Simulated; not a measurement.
# Ga4, r2SCAN: a self-consistent calculation at fixed positions

Program: an electronic-structure code (development build), plane waves with its own PAW datasets. The cell matches entry 9008562 of the Crystallography Open Database, at 0.994 times its volume per atom.

## Input

Lengths are in Å, energies in eV and positions fractional. Keys for the starting density, mixing and convergence are left out.

```yaml
crystal:
  lattice:
    - [-2.25055519, 0.0, 3.81427368]
    - [0.0, -4.50709762, 0.0]
    - [2.25055519, 0.0, 3.81427368]
  atoms:
    - { symbol: Ga, position: [0.1525, 0.9215, 0.1525] }
    - { symbol: Ga, position: [0.6525, 0.5785, 0.6525] }
    - { symbol: Ga, position: [0.8475, 0.0785, 0.8475] }
    - { symbol: Ga, position: [0.3475, 0.4215, 0.3475] }
kpoints:
  mp_grid: { grid: [5, 4, 5], shift: [0.0, 0.5, 0.0] }
magnetization:
  spin_polarized: false
scf:
  occupations: { method: fermi_dirac, width: 0.1331 }
  lower_state_search: "off"
hamiltonian:
  pseudopotentials: { kind: paw }
  xc: r2scan
basis:
  ecutwfc: 500
```

## Result

- Free energy: -15161.0068 eV per cell, -3790.2517 eV per atom (its zero depends on the PAW datasets)
- Energy extrapolated to zero smearing: -15160.9772 eV per cell
- Valence electrons: 52
- k-points at the start of the run: 18
- Spin: not polarised

Electrons near each atom are the smooth valence density's integral over a sphere (radii in Å: Ga 1.40). The spheres may overlap, only waves up to 11 Å⁻¹ are summed, and the values aren't ionic charges.

| Atom | Electrons |
|---|---|
| Ga 1 | 12.05 |
| Ga 2 | 12.05 |
| Ga 3 | 12.05 |
| Ga 4 | 12.05 |

Long-wave Fourier components of the smooth valence density, as its integral over the cell times exp(-iG·r), in electrons:

| h k l | d, Å | Re | Im |
|---|---|---|---|
| 1 0 1 | 3.814 | -13.7 | 0.00 |
| 0 1 1 | 2.939 | 18.2 | 0.00 |
| 0 1 -1 | 2.939 | 18.2 | 0.00 |
| 1 1 0 | 2.939 | 18.2 | 0.00 |
| 1 -1 0 | 2.939 | 18.2 | 0.00 |
| 1 1 1 | 2.912 | 15.9 | 0.00 |
| 1 -1 1 | 2.912 | -15.9 | 0.00 |
| 0 2 0 | 2.253 | 16.8 | 0.00 |
| 1 0 -1 | 2.251 | 30.3 | 0.00 |
| 1 1 2 | 1.987 | -23.3 | 0.00 |
| 1 -1 2 | 1.987 | -23.3 | 0.00 |
| 2 1 1 | 1.987 | -23.3 | 0.00 |
| 2 -1 1 | 1.987 | -23.3 | 0.00 |
| 0 2 1 | 1.948 | 18.4 | 0.00 |

This state isn't known to be the ground state.
